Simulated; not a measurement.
# KF6Bi, PBE with spin-orbit coupling: a self-consistent calculation at fixed positions

Program: an electronic-structure code (development build), plane waves with its own PAW datasets. The cell is a known structure type with other elements put in, at an estimated volume. It was generated, and needn't be a real material.

## Input

Lengths are in Å, energies in eV and positions fractional. Keys for the starting density, mixing and convergence are left out.

```yaml
crystal:
  lattice:
    - [3.882001, 2.241271, 2.700267]
    - [-3.882001, 2.241271, 2.700267]
    - [0.0, -4.482551, 2.700267]
  atoms:
    - { symbol: K, position: [0.5, 0.5, 0.5] }
    - { symbol: F, position: [0.716, 0.789, 0.103] }
    - { symbol: F, position: [0.103, 0.716, 0.789] }
    - { symbol: F, position: [0.789, 0.103, 0.716] }
    - { symbol: F, position: [0.284, 0.211, 0.897] }
    - { symbol: F, position: [0.897, 0.284, 0.211] }
    - { symbol: F, position: [0.211, 0.897, 0.284] }
    - { symbol: Bi, position: [0.0, 0.0, 0.0] }
kpoints:
  mp_grid: { grid: [4, 4, 4], shift: [0.5, 0.5, 0.5] }
magnetization:
  noncollinear: true
  spin_orbit: true
scf:
  occupations: { method: fermi_dirac }
hamiltonian:
  pseudopotentials: { kind: paw_fr }
  xc: pbe
basis:
  ecutwfc: 420
```

## Result

- Free energy: -18825.8566 eV per cell, -2353.2321 eV per atom (its zero depends on the PAW datasets)
- Energy extrapolated to zero smearing: -18825.8566 eV per cell
- Valence electrons: 66
- k-points at the start of the run: 12
- Spin: spinor wavefunctions, with every site's spin moment under 0.01 μB

Electrons near each atom are the smooth valence density's integral over a sphere (radii in Å: K 1.40, F 0.96, Bi 1.40). The spheres may overlap, only waves up to 11 Å⁻¹ are summed, and the values aren't ionic charges.

| Atom | Electrons |
|---|---|
| K 1 | 7.77 |
| F 2 | 6.75 |
| F 3 | 6.75 |
| F 4 | 6.75 |
| F 5 | 6.75 |
| F 6 | 6.75 |
| F 7 | 6.75 |
| Bi 8 | 14.03 |

Long-wave Fourier components of the smooth valence density, as the integral over the cell of the density times exp(-iG·r), in electrons:

| h k l | d, Å | Re | Im |
|---|---|---|---|
| 0 0 1 | 5.174 | 15.1 | 0.00 |
| 0 1 0 | 5.174 | 15.1 | 0.00 |
| 1 0 0 | 5.174 | 15.1 | 0.00 |
| 0 1 -1 | 3.882 | 12.5 | 0.00 |
| 1 0 -1 | 3.882 | 12.5 | 0.00 |
| 1 -1 0 | 3.882 | 12.5 | 0.00 |
| 0 1 1 | 3.470 | 16.8 | 0.00 |
| 1 0 1 | 3.470 | 16.8 | 0.00 |
| 1 1 0 | 3.470 | 16.8 | 0.00 |
| 1 1 -1 | 3.105 | 9.61 | 0.00 |
| 1 -1 1 | 3.105 | 9.61 | 0.00 |
| 1 -1 -1 | 3.105 | 9.61 | 0.00 |
| 1 1 1 | 2.700 | -21.7 | 0.00 |
| 0 0 2 | 2.587 | -4.23 | 0.00 |

This state isn't known to be the ground state.
